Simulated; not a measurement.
# Pt3Sn, a composed functional: a self-consistent calculation at fixed positions

Program: an electronic-structure code (development build), plane waves with its own PAW datasets. The cell is strained, with displaced atoms. It was generated, and needn't be a real material.

## Input

Lengths are in Å, energies in eV and positions fractional. Keys for the starting density, mixing and convergence are left out.

```yaml
crystal:
  lattice:
    - [4.080579, 0.013995, 0.022641]
    - [0.013995, 4.052553, -0.01028]
    - [0.022641, -0.01028, 4.145063]
  atoms:
    - { symbol: Pt, position: [0.07586, 0.520288, 0.433614] }
    - { symbol: Pt, position: [0.468769, 0.014368, 0.494945] }
    - { symbol: Pt, position: [0.481098, 0.47081, 0.986469] }
    - { symbol: Sn, position: [0.004571, 0.061866, 0.119762] }
kpoints:
  mp_grid: { grid: [5, 5, 4], shift: [0.5, 0.5, 0.0] }
magnetization:
  spin_polarized: false
scf:
  occupations: { method: methfessel_paxton, width: 0.0348 }
  lower_state_search: "off"
hamiltonian:
  pseudopotentials: { kind: paw }
  xc:
    exchange: { pbe: { weight: 1.0, kappa: 1.239, mu: 0.2212 } }
    correlation: pbe
basis:
  ecutwfc: 420
```

## Result

- Free energy: -43636.6946 eV per cell, -10909.1736 eV per atom (its zero depends on the PAW datasets)
- Energy extrapolated to zero smearing: -43636.6945 eV per cell
- Valence electrons: 68
- k-points at the start of the run: 51
- Spin: not polarised

Electrons near each atom are the smooth valence density's integral over a sphere (radii in Å: Pt 1.40, Sn 1.40). The spheres may overlap, only waves up to 11 Å⁻¹ are summed, and the values aren't ionic charges.

| Atom | Electrons |
|---|---|
| Pt 1 | 17.42 |
| Pt 2 | 17.18 |
| Pt 3 | 17.10 |
| Sn 4 | 12.80 |

Long-wave Fourier components of the smooth valence density, as its integral over the cell times exp(-iG·r), in electrons:

| h k l | d, Å | Re | Im |
|---|---|---|---|
| 0 0 1 | 4.145 | -5.11 | -11.8 |
| 1 0 0 | 4.080 | -4.64 | -10.8 |
| 0 1 0 | 4.052 | -3.96 | -5.80 |
| 1 0 1 | 2.924 | -5.04 | -4.75 |
| 0 1 -1 | 2.905 | -4.57 | -2.42 |
| 1 0 -1 | 2.892 | -0.81 | 14.8 |
| 0 1 1 | 2.890 | -7.30 | -6.32 |
| 1 1 0 | 2.885 | -1.93 | 4.76 |
| 1 -1 0 | 2.865 | -2.10 | 2.67 |
| 1 1 1 | 2.373 | 26.6 | -3.08 |
| 1 -1 1 | 2.370 | 30.4 | 0.90 |
| 1 1 -1 | 2.363 | 26.6 | -2.53 |
| 1 -1 -1 | 2.345 | 24.6 | 0.82 |
| 0 0 2 | 2.072 | 18.3 | 1.19 |

This state isn't known to be the ground state.
